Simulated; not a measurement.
# Sc4Ir6B2, LDA: a self-consistent calculation at fixed positions

Program: an electronic-structure code (development build), plane waves with its own PAW datasets. The cell is disordered. It was generated, and needn't be a real material.

## Input

Lengths are in Å, energies in eV and positions fractional. Keys for the starting density, mixing and convergence are left out.

```yaml
crystal:
  lattice:
    - [5.450789, -0.659024, -0.04096]
    - [-0.220162, 5.589585, 0.164746]
    - [0.367321, -1.509662, 5.922377]
  atoms:
    - { symbol: Sc, position: [0.656078, 0.592313, 0.139192] }
    - { symbol: Sc, position: [0.73551, 0.055759, 0.412337] }
    - { symbol: Sc, position: [0.320171, 0.008688, 0.212332] }
    - { symbol: Sc, position: [0.271165, 0.767827, 0.780367] }
    - { symbol: Ir, position: [0.668472, 0.527265, 0.640871] }
    - { symbol: Ir, position: [0.766165, 0.968544, 0.804479] }
    - { symbol: Ir, position: [0.076055, 0.342703, 0.141792] }
    - { symbol: Ir, position: [0.011152, 0.724605, 0.418587] }
    - { symbol: Ir, position: [0.09021, 0.372304, 0.545737] }
    - { symbol: Ir, position: [0.444286, 0.231986, 0.852378] }
    - { symbol: B, position: [0.125436, 0.075419, 0.675373] }
    - { symbol: B, position: [0.942854, 0.927348, 0.077306] }
kpoints:
  mp_grid: { grid: [4, 4, 3], shift: [0.5, 0.0, 0.0] }
magnetization:
  spin_polarized: false
scf:
  occupations: { method: fermi_dirac, width: 0.0295 }
  lower_state_search: "off"
hamiltonian:
  pseudopotentials: { kind: paw }
  xc: lda
basis:
  ecutwfc: 420
```

## Result

- Free energy: -78634.8106 eV per cell, -6552.9009 eV per atom (its zero depends on the PAW datasets)
- Energy extrapolated to zero smearing: -78634.7986 eV per cell
- Valence electrons: 152
- k-points at the start of the run: 24
- Spin: not polarised

Electrons near each atom are the smooth valence density's integral over a sphere (radii in Å: Sc 1.40, Ir 1.40, B 1.15). The spheres may overlap, only waves up to 11 Å⁻¹ are summed, and the values aren't ionic charges.

| Atom | Electrons |
|---|---|
| Sc 1 | 9.85 |
| Sc 2 | 10.24 |
| Sc 3 | 10.08 |
| Sc 4 | 10.17 |
| Ir 5 | 16.33 |
| Ir 6 | 16.47 |
| Ir 7 | 16.21 |
| Ir 8 | 16.60 |
| Ir 9 | 16.57 |
| Ir 10 | 16.47 |
| B 11 | 3.31 |
| B 12 | 3.03 |

Long-wave Fourier components of the smooth valence density, as its integral over the cell times exp(-iG·r), in electrons:

| h k l | d, Å | Re | Im |
|---|---|---|---|
| 0 0 1 | 5.965 | -10.2 | 11.7 |
| 1 0 0 | 5.414 | 13.1 | 5.04 |
| 0 1 0 | 5.401 | -3.28 | -6.76 |
| 0 1 -1 | 4.503 | 9.95 | -11.8 |
| 1 -1 0 | 4.136 | 4.93 | -1.34 |
| 1 0 1 | 4.110 | -27.5 | -24.9 |
| 1 0 -1 | 3.915 | -10.4 | 12.2 |
| 1 -1 1 | 3.767 | 8.65 | 5.12 |
| 0 1 1 | 3.641 | 11.4 | -6.59 |
| 1 1 0 | 3.573 | -17.4 | 5.31 |
| 1 1 -1 | 3.221 | 11.1 | -15.7 |
| 1 -1 -1 | 3.121 | 6.22 | -4.74 |
| 0 0 2 | 2.983 | -10.8 | -3.99 |
| 1 1 1 | 2.930 | -11.9 | 6.14 |

This state isn't known to be the ground state.
